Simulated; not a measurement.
# S8Pd2P2Na2, a composed functional: a self-consistent calculation at fixed positions

Program: an electronic-structure code (development build), plane waves with its own PAW datasets. The cell is a crystal's, with a point defect. It was generated, and needn't be a real material.

## Input

Lengths are in Å, energies in eV and positions fractional. Keys for the starting density, mixing and convergence are left out.

```yaml
crystal:
  lattice:
    - [-0.013934, 7.280562, 0.056408]
    - [7.184585, -0.013934, 0.032655]
    - [3.557997, 3.586107, -5.894138]
  atoms:
    - { symbol: S, position: [0.320523, 0.521382, 0.699205] }
    - { symbol: S, position: [0.486668, 0.985729, 0.713597] }
    - { symbol: S, position: [2.0e-06, 0.794807, 0.704984] }
    - { symbol: S, position: [0.785829, 0.280901, 0.728191] }
    - { symbol: Pd, position: [0.201779, 0.724666, 0.290424] }
    - { symbol: S, position: [0.001345, 0.195675, 0.294841] }
    - { symbol: S, position: [0.498248, 0.005736, 0.265096] }
    - { symbol: S, position: [0.708549, 0.50317, 0.279889] }
    - { symbol: Pd, position: [0.982042, 0.510688, 0.999611] }
    - { symbol: S, position: [0.496076, 0.991619, 0.986165] }
    - { symbol: P, position: [0.250901, 0.754775, 0.495509] }
    - { symbol: P, position: [0.764633, 0.241275, 0.49674] }
    - { symbol: Na, position: [0.253147, 0.226705, 0.511145] }
    - { symbol: Na, position: [0.742205, 0.752619, 0.495704] }
kpoints:
  mp_grid: { grid: [3, 3, 3], shift: [0.0, 0.5, 0.5] }
magnetization:
  spin_polarized: false
scf:
  occupations: { method: fermi_dirac, width: 0.0108 }
  lower_state_search: "off"
hamiltonian:
  pseudopotentials: { kind: paw }
  xc: { exchange: r2scan, correlation: pbe }
basis:
  ecutwfc: 500
```

## Result

- Free energy: -25715.9013 eV per cell, -1836.8501 eV per atom (its zero depends on the PAW datasets)
- Energy extrapolated to zero smearing: -25715.9013 eV per cell
- Valence electrons: 112
- k-points at the start of the run: 14
- Spin: not polarised

Electrons near each atom are the smooth valence density's integral over a sphere (radii in Å: S 1.32, Pd 1.40, P 1.39, Na 1.40). The spheres may overlap, only waves up to 11 Å⁻¹ are summed, and the values aren't ionic charges.

| Atom | Electrons |
|---|---|
| S 1 | 5.58 |
| S 2 | 5.60 |
| S 3 | 5.75 |
| S 4 | 5.57 |
| Pd 5 | 17.84 |
| S 6 | 5.69 |
| S 7 | 5.72 |
| S 8 | 5.65 |
| Pd 9 | 17.63 |
| S 10 | 5.72 |
| P 11 | 7.05 |
| P 12 | 5.91 |
| Na 13 | 8.19 |
| Na 14 | 8.22 |

Long-wave Fourier components of the smooth valence density, as the integral over the cell of the density times exp(-iG·r), in electrons:

| h k l | d, Å | Re | Im |
|---|---|---|---|
| 1 0 0 | 6.250 | 13.2 | -9.09 |
| 0 1 0 | 6.172 | -9.88 | 13.6 |
| 1 0 1 | 6.163 | 0.10 | 1.07 |
| 0 1 1 | 6.122 | -1.21 | -0.76 |
| 0 0 1 | 5.938 | -14.3 | -10.2 |
| 1 -1 0 | 5.124 | -34.0 | -5.34 |
| 1 1 1 | 5.103 | -22.1 | -10.1 |
| 1 1 0 | 3.904 | -13.3 | 1.23 |
| 1 -1 -1 | 3.888 | -20.1 | -11.5 |
| 1 -1 1 | 3.871 | -24.5 | 7.69 |
| 1 1 2 | 3.837 | -34.7 | 0.67 |
| 2 0 1 | 3.640 | 23.0 | 12.6 |
| 0 2 1 | 3.592 | 28.2 | 10.2 |
| 1 0 -1 | 3.501 | 17.0 | 8.12 |

This state isn't known to be the ground state.
